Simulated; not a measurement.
# F6Ni2, r2SCAN +U: a self-consistent calculation at fixed positions

Program: an electronic-structure code (development build), plane waves with its own PAW datasets. The cell is a known structure type with other elements put in, at an estimated volume. It was generated, and needn't be a real material.

## Input

Lengths are in Å, energies in eV and positions fractional. Keys for the starting density, mixing and convergence are left out.

```yaml
crystal:
  lattice:
    - [5.2827682, 0.0, 0.0]
    - [-2.6413841, 4.5750133, 0.0]
    - [-2.6413841, 1.52500076, 4.42097702]
  atoms:
    - { symbol: F, position: [0.8103, 0.75, 0.75] }
    - { symbol: F, position: [0.25, 0.3103, 0.75] }
    - { symbol: F, position: [0.6897, 0.1897, 0.75] }
    - { symbol: F, position: [0.1897, 0.25, 0.25] }
    - { symbol: F, position: [0.75, 0.6897, 0.25] }
    - { symbol: F, position: [0.3103, 0.8103, 0.25] }
    - { symbol: Ni, position: [0.0, 0.0, 0.0], spin: 2.0 }
    - { symbol: Ni, position: [0.5, 0.5, 0.5], spin: -2.0 }
kpoints:
  mp_grid: { grid: [4, 4, 4], shift: [0.0, 0.0, 0.5] }
magnetization:
  spin_polarized: true
scf:
  occupations: { method: fermi_dirac }
hamiltonian:
  pseudopotentials: { kind: paw }
  xc: r2scan
  hubbard:
    projectors: all-electron-ortho-atomic
    sites: [{ species: Ni, l: d, u_eff: 2.64 }]
basis:
  ecutwfc: 500
```

## Result

- Free energy: -16544.9326 eV per cell, -2068.1166 eV per atom (its zero depends on the PAW datasets)
- Energy extrapolated to zero smearing: -16544.9324 eV per cell
- Valence electrons: 78
- k-points at the start of the run: 32 (the crystal's symmetry wasn't imposed)
- Spin: collinear
- Total spin moment of the cell: about 0.0 μB

Electrons near each atom are the smooth valence density's integral over a sphere (radii in Å: F 0.96, Ni 1.38). The spheres may overlap, only waves up to 11 Å⁻¹ are summed, and the values aren't ionic charges. The spin moments are the program's own, from other spheres that don't overlap.

| Atom | Electrons | Spin moment, μB |
|---|---|---|
| F 1 | 6.73 | 0.00 |
| F 2 | 6.73 | 0.00 |
| F 3 | 6.73 | 0.00 |
| F 4 | 6.73 | 0.00 |
| F 5 | 6.73 | 0.00 |
| F 6 | 6.73 | 0.00 |
| Ni 7 | 17.95 | 2.21 |
| Ni 8 | 17.95 | -2.21 |

Long-wave Fourier components of the smooth valence density, as its integral over the cell times exp(-iG·r), in electrons:

| h k l | d, Å | Re | Im |
|---|---|---|---|
| 1 0 -1 | 3.766 | 38.9 | 0.00 |
| 1 -1 0 | 3.766 | 38.9 | 0.00 |
| 0 1 1 | 3.766 | 39.0 | 0.00 |
| 0 1 -1 | 2.685 | 16.1 | 0.00 |
| 1 0 1 | 2.685 | 16.1 | 0.00 |
| 1 -1 -2 | 2.685 | 16.1 | 0.00 |
| 1 1 0 | 2.641 | 13.2 | 0.00 |
| 1 -2 -1 | 2.641 | 13.2 | 0.00 |
| 2 -1 -1 | 2.641 | 13.2 | 0.00 |
| 1 0 -2 | 2.295 | 0.05 | 0.00 |
| 1 -1 1 | 2.295 | 0.07 | 0.00 |
| 0 1 2 | 2.295 | 0.02 | 0.00 |
| 1 1 -1 | 2.268 | 12.9 | 0.00 |
| 1 -2 0 | 2.268 | -12.9 | 0.00 |

This state isn't known to be the ground state.
